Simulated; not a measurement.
# AlZr3, a composed functional: a self-consistent calculation at fixed positions

Program: an electronic-structure code (development build), plane waves with its own PAW datasets. The cell matches entry 1527791 of the Crystallography Open Database, at 1.020 times its volume per atom.

## Input

Lengths are in Å, energies in eV and positions fractional. Keys for the starting density, mixing and convergence are left out.

```yaml
crystal:
  lattice:
    - [4.42129729, 0.0, 0.0]
    - [0.0, 4.42129729, 0.0]
    - [0.0, 0.0, 4.42129729]
  atoms:
    - { symbol: Al, position: [0.0, 0.0, 0.0] }
    - { symbol: Zr, position: [0.0, 0.5, 0.5] }
    - { symbol: Zr, position: [0.5, 0.0, 0.5] }
    - { symbol: Zr, position: [0.5, 0.5, 0.0] }
kpoints:
  mp_grid: { grid: [4, 4, 4], shift: [0.5, 0.5, 0.5] }
magnetization:
  spin_polarized: false
scf:
  occupations: { method: fermi_dirac, width: 0.0262 }
  lower_state_search: "off"
hamiltonian:
  pseudopotentials: { kind: paw }
  xc: { exchange: { rpw86: 0.53, b88: 0.47 }, correlation: lda }
basis:
  ecutwfc: 420
```

## Result

- Free energy: -13326.3057 eV per cell, -3331.5764 eV per atom (its zero depends on the PAW datasets)
- Energy extrapolated to zero smearing: -13326.3032 eV per cell
- Valence electrons: 39
- k-points at the start of the run: 4
- Spin: not polarised

Electrons near each atom are the smooth valence density's integral over a sphere (radii in Å: Al 1.40, Zr 1.40). The spheres may overlap, only waves up to 11 Å⁻¹ are summed, and the values aren't ionic charges.

| Atom | Electrons |
|---|---|
| Al 1 | 2.13 |
| Zr 2 | 10.11 |
| Zr 3 | 10.11 |
| Zr 4 | 10.11 |

Long-wave Fourier components of the smooth valence density, as its integral over the cell times exp(-iG·r), in electrons:

| h k l | d, Å | Re | Im |
|---|---|---|---|
| 0 0 1 | 4.421 | -6.97 | 0.00 |
| 0 1 0 | 4.421 | -6.97 | 0.00 |
| 1 0 0 | 4.421 | -6.97 | 0.00 |
| 0 1 1 | 3.126 | -5.51 | 0.00 |
| 0 1 -1 | 3.126 | -5.51 | 0.00 |
| 1 0 1 | 3.126 | -5.51 | 0.00 |
| 1 0 -1 | 3.126 | -5.51 | 0.00 |
| 1 1 0 | 3.126 | -5.51 | 0.00 |
| 1 -1 0 | 3.126 | -5.51 | 0.00 |
| 1 1 1 | 2.553 | 14.5 | 0.00 |
| 1 1 -1 | 2.553 | 14.5 | 0.00 |
| 1 -1 1 | 2.553 | 14.5 | 0.00 |
| 1 -1 -1 | 2.553 | 14.5 | 0.00 |
| 0 0 2 | 2.211 | 11.5 | 0.00 |

This state isn't known to be the ground state.
